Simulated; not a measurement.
# Ho10Zn4Fe2, a composed functional: a self-consistent calculation at fixed positions

Program: an electronic-structure code (development build), plane waves with its own PAW datasets. The cell is a known structure type with other elements put in, at an estimated volume. It was generated, and needn't be a real material.

## Input

Lengths are in Å, energies in eV and positions fractional. Keys for the starting density, mixing and convergence are left out.

```yaml
crystal:
  lattice:
    - [0.0, 7.80079712, 0.0]
    - [7.80079712, 0.0, 0.0]
    - [3.90039805, 3.90039805, -6.71353603]
  atoms:
    - { symbol: Ho, position: [0.31538, 0.81538, 0.70294] }
    - { symbol: Ho, position: [0.81538, 0.98168, 0.70294] }
    - { symbol: Ho, position: [0.98168, 0.48168, 0.70294] }
    - { symbol: Ho, position: [0.48168, 0.31538, 0.70294] }
    - { symbol: Ho, position: [0.18462, 0.01832, 0.29706] }
    - { symbol: Ho, position: [0.68462, 0.18462, 0.29706] }
    - { symbol: Ho, position: [0.51832, 0.68462, 0.29706] }
    - { symbol: Ho, position: [0.01832, 0.51832, 0.29706] }
    - { symbol: Ho, position: [0.0, 0.0, 0.0] }
    - { symbol: Ho, position: [0.5, 0.5, 0.0] }
    - { symbol: Zn, position: [0.62383, 0.12383, 0.0] }
    - { symbol: Zn, position: [0.12383, 0.37617, 0.0] }
    - { symbol: Zn, position: [0.37617, 0.87617, 0.0] }
    - { symbol: Zn, position: [0.87617, 0.62383, 0.0] }
    - { symbol: Fe, position: [0.25, 0.25, 0.5] }
    - { symbol: Fe, position: [0.75, 0.75, 0.5] }
kpoints:
  mp_grid: { grid: [3, 3, 3], shift: [0.0, 0.0, 0.0] }
magnetization:
  spin_polarized: false
scf:
  occupations: { method: fermi_dirac, width: 0.0121 }
  lower_state_search: "off"
hamiltonian:
  pseudopotentials: { kind: paw }
  xc: { exchange: { rpw86: 0.34, b88: 0.66 }, correlation: lyp }
basis:
  ecutwfc: 420
```

## Result

- Free energy: -135840.1269 eV per cell, -8490.0079 eV per atom (its zero depends on the PAW datasets)
- Energy extrapolated to zero smearing: -135840.0579 eV per cell
- Valence electrons: 290
- k-points at the start of the run: 6
- Spin: not polarised

Electrons near each atom are the smooth valence density's integral over a sphere (radii in Å: Ho 1.40, Zn 1.40, Fe 1.40). The spheres may overlap, only waves up to 11 Å⁻¹ are summed, and the values aren't ionic charges.

| Atom | Electrons |
|---|---|
| Ho 1 | 18.97 |
| Ho 2 | 18.97 |
| Ho 3 | 18.97 |
| Ho 4 | 18.97 |
| Ho 5 | 18.97 |
| Ho 6 | 18.97 |
| Ho 7 | 18.97 |
| Ho 8 | 18.97 |
| Ho 9 | 19.00 |
| Ho 10 | 19.00 |
| Zn 11 | 11.39 |
| Zn 12 | 11.39 |
| Zn 13 | 11.39 |
| Zn 14 | 11.39 |
| Fe 15 | 15.32 |
| Fe 16 | 15.32 |

Long-wave Fourier components of the smooth valence density, as its integral over the cell times exp(-iG·r), in electrons:

| h k l | d, Å | Re | Im |
|---|---|---|---|
| 0 0 1 | 6.713 | 8.21 | 0.00 |
| 1 1 1 | 5.516 | 7.44 | 0.00 |
| 1 -1 0 | 5.516 | 7.44 | 0.00 |
| 1 1 0 | 4.262 | -4.77 | 0.00 |
| 1 -1 1 | 4.262 | -4.77 | 0.00 |
| 1 -1 -1 | 4.262 | -4.77 | 0.00 |
| 1 1 2 | 4.262 | -4.77 | 0.00 |
| 0 2 1 | 3.900 | -5.25 | 0.00 |
| 2 0 1 | 3.900 | -5.25 | 0.00 |
| 1 2 1 | 3.377 | -26.9 | 0.00 |
| 1 2 2 | 3.377 | -26.9 | 0.00 |
| 1 -2 0 | 3.377 | 26.9 | 0.00 |
| 2 1 1 | 3.377 | 26.9 | 0.00 |
| 2 1 2 | 3.377 | 26.9 | 0.00 |

A later search on this cell and these settings reached a state 24 meV per atom lower, so the state above isn't the ground state.
